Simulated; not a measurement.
# LaH6, a composed functional: a self-consistent calculation at fixed positions

Program: an electronic-structure code (development build), plane waves with its own PAW datasets. The system is an isolated atom, molecule or cluster in a periodic box.

## Input

Lengths are in Å, energies in eV and positions fractional. Keys for the starting density, mixing and convergence are left out.

```yaml
crystal:
  lattice:
    - [14.153136, 0.0, 0.0]
    - [0.0, 14.381777, 0.0]
    - [0.0, 0.0, 13.499569]
  atoms:
    - { symbol: La, position: [0.501033099, 0.500751092, 0.502694698] }
    - { symbol: H, position: [0.449195263, 0.636382037, 0.584588706] }
    - { symbol: H, position: [0.415936149, 0.411714265, 0.6126193] }
    - { symbol: H, position: [0.547984898, 0.363617963, 0.418025321] }
    - { symbol: H, position: [0.590797315, 0.595997838, 0.3873807] }
    - { symbol: H, position: [0.630507857, 0.490838805, 0.609507659] }
    - { symbol: H, position: [0.369492143, 0.513680202, 0.396615857] }
kpoints:
  mp_grid: { grid: [1, 1, 1], shift: [0.0, 0.0, 0.0] }
magnetization:
  spin_polarized: false
scf:
  occupations: { method: fermi_dirac }
  lower_state_search: "off"
hamiltonian:
  pseudopotentials: { kind: paw }
  xc: { exchange: { rpbe: 0.41, b88: 0.59 }, correlation: pbe }
total_charge: 1
basis:
  ecutwfc: 420
```

## Result

- Free energy: -6348.2242 eV per cell, -906.8892 eV per atom (its zero depends on the PAW datasets)
- Energy extrapolated to zero smearing: -6348.0333 eV per cell
- Valence electrons: 16
- k-points at the start of the run: 1
- Spin: not polarised

Electrons near each atom are the smooth valence density's integral over a sphere (radii in Å: La 1.40, H 0.66). The spheres may overlap, only waves up to 11 Å⁻¹ are summed, and the values aren't ionic charges.

| Atom | Electrons |
|---|---|
| La 1 | 8.08 |
| H 2 | 0.50 |
| H 3 | 0.51 |
| H 4 | 0.49 |
| H 5 | 0.48 |
| H 6 | 0.50 |
| H 7 | 0.50 |

Long-wave Fourier components of the smooth valence density, as its integral over the cell times exp(-iG·r), in electrons:

| h k l | d, Å | Re | Im |
|---|---|---|---|
| 0 1 0 | 14.382 | -14.5 | 0.10 |
| 1 0 0 | 14.153 | -14.4 | 0.07 |
| 0 0 1 | 13.500 | -14.2 | 0.22 |
| 1 1 0 | 10.088 | 13.0 | -0.13 |
| 1 -1 0 | 10.088 | 13.0 | 0.01 |
| 0 1 1 | 9.843 | 13.0 | -0.31 |
| 0 1 -1 | 9.843 | 12.9 | 0.14 |
| 1 0 1 | 9.768 | 13.0 | -0.26 |
| 1 0 -1 | 9.768 | 12.9 | 0.16 |
| 1 1 1 | 8.081 | -11.6 | 0.33 |
| 1 1 -1 | 8.081 | -12.0 | -0.13 |
| 1 -1 1 | 8.081 | -11.6 | 0.17 |
| 1 -1 -1 | 8.081 | -11.8 | -0.21 |
| 0 2 0 | 7.191 | 10.8 | -0.15 |

This state isn't known to be the ground state.
